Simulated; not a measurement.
# Be, a composed functional: a self-consistent calculation at fixed positions

Program: an electronic-structure code (development build), plane waves with its own PAW datasets. The cell is a known structure type with other elements put in, then strained and with its atoms displaced. It was generated, and needn't be a real material.

## Input

Lengths are in Å, energies in eV and positions fractional. Keys for the starting density, mixing and convergence are left out.

```yaml
crystal:
  lattice:
    - [0.00061, 1.611469, 1.627426]
    - [1.611757, -0.042204, 1.67024]
    - [1.59087, 1.633395, -0.021317]
  atoms:
    - { symbol: Be, position: [0.934165, 0.925791, 0.072606] }
kpoints:
  mp_grid: { grid: [9, 9, 9], shift: [0.5, 0.0, 0.5] }
magnetization:
  spin_polarized: false
scf:
  occupations: { method: fermi_dirac, width: 0.0584 }
  lower_state_search: "off"
hamiltonian:
  pseudopotentials: { kind: paw }
  xc: { exchange: { slater: 0.77, rpbe: 0.23 }, correlation: pbesol }
basis:
  ecutwfc: 420
```

## Result

- Free energy: -87.4416 eV per cell, -87.4416 eV per atom (its zero depends on the PAW datasets)
- Energy extrapolated to zero smearing: -87.4407 eV per cell
- Valence electrons: 2
- k-points at the start of the run: 365
- Spin: not polarised

Electrons near each atom are the smooth valence density's integral over a sphere (radii in Å: Be 1.31). The spheres may overlap, only waves up to 11 Å⁻¹ are summed, and the values aren't ionic charges.

| Atom | Electrons |
|---|---|
| Be 1 | 2.17 |

Long-wave Fourier components of the smooth valence density, as its integral over the cell times exp(-iG·r), in electrons:

| h k l | d, Å | Re | Im |
|---|---|---|---|
| 0 1 0 | 1.927 | 0.02 | 0.01 |
| 1 1 0 | 1.658 | -0.03 | -0.04 |
| 1 0 1 | 1.643 | -0.05 | 0.00 |
| 0 1 1 | 1.601 | -0.05 | 0.00 |
| 0 1 -1 | 1.190 | -0.02 | -0.02 |
| 1 2 1 | 1.159 | -0.02 | -0.02 |
| 1 -1 0 | 1.153 | -0.03 | 0.00 |
| 2 1 1 | 1.145 | -0.02 | -0.02 |
| 1 0 -1 | 1.145 | -0.02 | -0.02 |
| 1 1 2 | 1.139 | -0.03 | 0.00 |

This state isn't known to be the ground state.
